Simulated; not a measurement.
# Sc2Fe2I6, a composed functional: a self-consistent calculation at fixed positions

Program: an electronic-structure code (development build), plane waves with its own PAW datasets. The cell is a known structure type with other elements put in, then strained and with its atoms displaced. It was generated, and needn't be a real material.

## Input

Lengths are in Å, energies in eV and positions fractional. Keys for the starting density, mixing and convergence are left out.

```yaml
crystal:
  lattice:
    - [3.664578, 6.341969, 0.135736]
    - [-3.784387, 6.411141, 0.013127]
    - [0.149537, -4.174204, 6.960942]
  atoms:
    - { symbol: Sc, position: [0.180493, 0.222596, 0.616641] }
    - { symbol: Sc, position: [0.675391, 0.706326, 0.119718] }
    - { symbol: Fe, position: [0.969199, 0.002378, 0.989833] }
    - { symbol: Fe, position: [0.517131, 0.497059, 0.524499] }
    - { symbol: I, position: [0.10509, 0.379983, 0.322207] }
    - { symbol: I, position: [0.791345, 0.077256, 0.279199] }
    - { symbol: I, position: [0.391832, 0.783596, 0.300141] }
    - { symbol: I, position: [0.260794, 0.876456, 0.793878] }
    - { symbol: I, position: [0.910704, 0.592486, 0.804321] }
    - { symbol: I, position: [0.645864, 0.306244, 0.847614] }
kpoints:
  mp_grid: { grid: [3, 3, 3], shift: [0.5, 0.5, 0.5] }
magnetization:
  spin_polarized: false
scf:
  occupations: { method: fermi_dirac, width: 0.0862 }
  lower_state_search: "off"
hamiltonian:
  pseudopotentials: { kind: paw }
  xc: { exchange: r2scan, correlation: pbe }
basis:
  ecutwfc: 500
```

## Result

- Free energy: -58417.2857 eV per cell, -5841.7286 eV per atom (its zero depends on the PAW datasets)
- Energy extrapolated to zero smearing: -58417.0521 eV per cell
- Valence electrons: 156
- k-points at the start of the run: 14
- Spin: not polarised

Electrons near each atom are the smooth valence density's integral over a sphere (radii in Å: Sc 1.40, Fe 1.40, I 1.40). The spheres may overlap, only waves up to 11 Å⁻¹ are summed, and the values aren't ionic charges.

| Atom | Electrons |
|---|---|
| Sc 1 | 9.37 |
| Sc 2 | 9.42 |
| Fe 3 | 15.23 |
| Fe 4 | 14.98 |
| I 5 | 15.12 |
| I 6 | 15.13 |
| I 7 | 15.15 |
| I 8 | 15.11 |
| I 9 | 15.16 |
| I 10 | 15.16 |

Long-wave Fourier components of the smooth valence density, as its integral over the cell times exp(-iG·r), in electrons:

| h k l | d, Å | Re | Im |
|---|---|---|---|
| 0 0 1 | 7.006 | 3.87 | 1.40 |
| 1 0 0 | 6.169 | 6.05 | 5.04 |
| 0 1 0 | 6.167 | -2.46 | 1.34 |
| 1 1 -1 | 6.061 | 5.87 | -1.14 |
| 0 1 -1 | 5.559 | 19.2 | 21.6 |
| 1 1 0 | 5.507 | 25.1 | -19.7 |
| 1 0 -1 | 5.359 | 14.1 | 17.9 |
| 1 0 1 | 4.136 | 21.9 | 23.4 |
| 0 1 1 | 4.050 | 24.2 | 1.10 |
| 1 1 -2 | 4.010 | 22.7 | -5.55 |
| 1 -1 0 | 3.723 | 5.34 | 6.55 |
| 1 2 -1 | 3.722 | 4.99 | -2.73 |
| 2 1 -1 | 3.661 | 8.79 | 2.66 |
| 0 1 -2 | 3.554 | -7.29 | -7.19 |

This state isn't known to be the ground state.
